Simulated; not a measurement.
# Ba2In4Ir2, PBE: a self-consistent calculation at fixed positions

Program: an electronic-structure code (development build), plane waves with its own PAW datasets. The cell matches entry 7222797 of the Crystallography Open Database, at 0.986 times its volume per atom.

## Input

Lengths are in Å, energies in eV and positions fractional. Keys for the starting density, mixing and convergence are left out.

```yaml
crystal:
  lattice:
    - [4.412034, 0.0, 0.0]
    - [2.206017, -5.729275, 0.0]
    - [0.0, 0.0, -8.021881]
  atoms:
    - { symbol: Ba, position: [0.05421, 0.89158, 0.75] }
    - { symbol: Ba, position: [0.94579, 0.10842, 0.25] }
    - { symbol: In, position: [0.33619, 0.32762, 0.94503] }
    - { symbol: In, position: [0.66381, 0.67238, 0.44503] }
    - { symbol: In, position: [0.66381, 0.67238, 0.05497] }
    - { symbol: In, position: [0.33619, 0.32762, 0.55497] }
    - { symbol: Ir, position: [0.78136, 0.43728, 0.75] }
    - { symbol: Ir, position: [0.21864, 0.56272, 0.25] }
kpoints:
  mp_grid: { grid: [5, 3, 3], shift: [0.5, 0.0, 0.5] }
magnetization:
  spin_polarized: false
scf:
  occupations: { method: gaussian, width: 0.2488 }
  lower_state_search: "off"
hamiltonian:
  pseudopotentials: { kind: paw }
  xc: pbe
basis:
  ecutwfc: 420
```

## Result

- Free energy: -58164.0597 eV per cell, -7270.5075 eV per atom (its zero depends on the PAW datasets)
- Energy extrapolated to zero smearing: -58163.9876 eV per cell
- Valence electrons: 106
- k-points at the start of the run: 16
- Spin: not polarised

Electrons near each atom are the smooth valence density's integral over a sphere (radii in Å: Ba 1.40, In 1.40, Ir 1.40). The spheres may overlap, only waves up to 11 Å⁻¹ are summed, and the values aren't ionic charges.

| Atom | Electrons |
|---|---|
| Ba 1 | 7.43 |
| Ba 2 | 7.43 |
| In 3 | 11.57 |
| In 4 | 11.57 |
| In 5 | 11.57 |
| In 6 | 11.57 |
| Ir 7 | 15.98 |
| Ir 8 | 15.98 |

Long-wave Fourier components of the smooth valence density, as its integral over the cell times exp(-iG·r), in electrons:

| h k l | d, Å | Re | Im |
|---|---|---|---|
| 0 1 0 | 5.729 | -36.5 | 0.00 |
| 0 1 1 | 4.662 | 14.8 | 0.00 |
| 0 1 -1 | 4.662 | -14.8 | 0.00 |
| 1 0 0 | 4.117 | -4.46 | 0.00 |
| 1 1 0 | 4.117 | -4.46 | 0.00 |
| 0 0 2 | 4.011 | -6.86 | 0.00 |
| 1 0 1 | 3.663 | -9.91 | 0.00 |
| 1 0 -1 | 3.663 | 9.91 | 0.00 |
| 1 1 1 | 3.663 | 9.91 | 0.00 |
| 1 1 -1 | 3.663 | -9.91 | 0.00 |
| 0 1 2 | 3.286 | 2.18 | 0.00 |
| 0 1 -2 | 3.286 | 2.18 | 0.00 |
| 1 2 0 | 2.888 | 21.7 | 0.00 |
| 1 -1 0 | 2.888 | 21.7 | 0.00 |

This state isn't known to be the ground state.
